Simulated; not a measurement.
# BeBr, PBE: a self-consistent calculation at fixed positions

Program: an electronic-structure code (development build), plane waves with its own PAW datasets. The cell is a known structure type with other elements put in, at an estimated volume. It was generated, and needn't be a real material.

## Input

Lengths are in Å, energies in eV and positions fractional. Keys for the starting density, mixing and convergence are left out.

```yaml
crystal:
  lattice:
    - [0.0, 2.883057, 2.883057]
    - [2.883057, 0.0, 2.883057]
    - [2.883057, 2.883057, 0.0]
  atoms:
    - { symbol: Be, position: [0.0, 0.0, 0.0] }
    - { symbol: Br, position: [0.5, 0.5, 0.5] }
kpoints:
  mp_grid: { grid: [5, 5, 5], shift: [0.0, 0.0, 0.0] }
magnetization:
  spin_polarized: false
scf:
  occupations: { method: gaussian, width: 0.0542 }
  lower_state_search: "off"
hamiltonian:
  pseudopotentials: { kind: paw }
  xc: pbe
basis:
  ecutwfc: 420
```

## Result

- Free energy: -2874.5931 eV per cell, -1437.2966 eV per atom (its zero depends on the PAW datasets)
- Energy extrapolated to zero smearing: -2874.5875 eV per cell
- Valence electrons: 9
- k-points at the start of the run: 10
- Spin: not polarised

Electrons near each atom are the smooth valence density's integral over a sphere (radii in Å: Be 1.31, Br 1.40). The spheres may overlap, only waves up to 11 Å⁻¹ are summed, and the values aren't ionic charges.

| Atom | Electrons |
|---|---|
| Be 1 | 1.09 |
| Br 2 | 5.97 |

Long-wave Fourier components of the smooth valence density, as its integral over the cell times exp(-iG·r), in electrons:

| h k l | d, Å | Re | Im |
|---|---|---|---|
| 0 0 1 | 3.329 | -2.83 | 0.00 |
| 0 1 0 | 3.329 | -2.83 | 0.00 |
| 1 0 0 | 3.329 | -2.83 | 0.00 |
| 1 1 1 | 3.329 | -2.83 | 0.00 |
| 0 1 1 | 2.883 | 2.93 | 0.00 |
| 1 0 1 | 2.883 | 2.93 | 0.00 |
| 1 1 0 | 2.883 | 2.93 | 0.00 |
| 0 1 -1 | 2.039 | 0.83 | 0.00 |
| 1 0 -1 | 2.039 | 0.83 | 0.00 |
| 1 1 2 | 2.039 | 0.83 | 0.00 |
| 1 2 1 | 2.039 | 0.83 | 0.00 |
| 1 -1 0 | 2.039 | 0.83 | 0.00 |
| 2 1 1 | 2.039 | 0.83 | 0.00 |
| 0 1 2 | 1.738 | -0.27 | 0.00 |

This state isn't known to be the ground state.
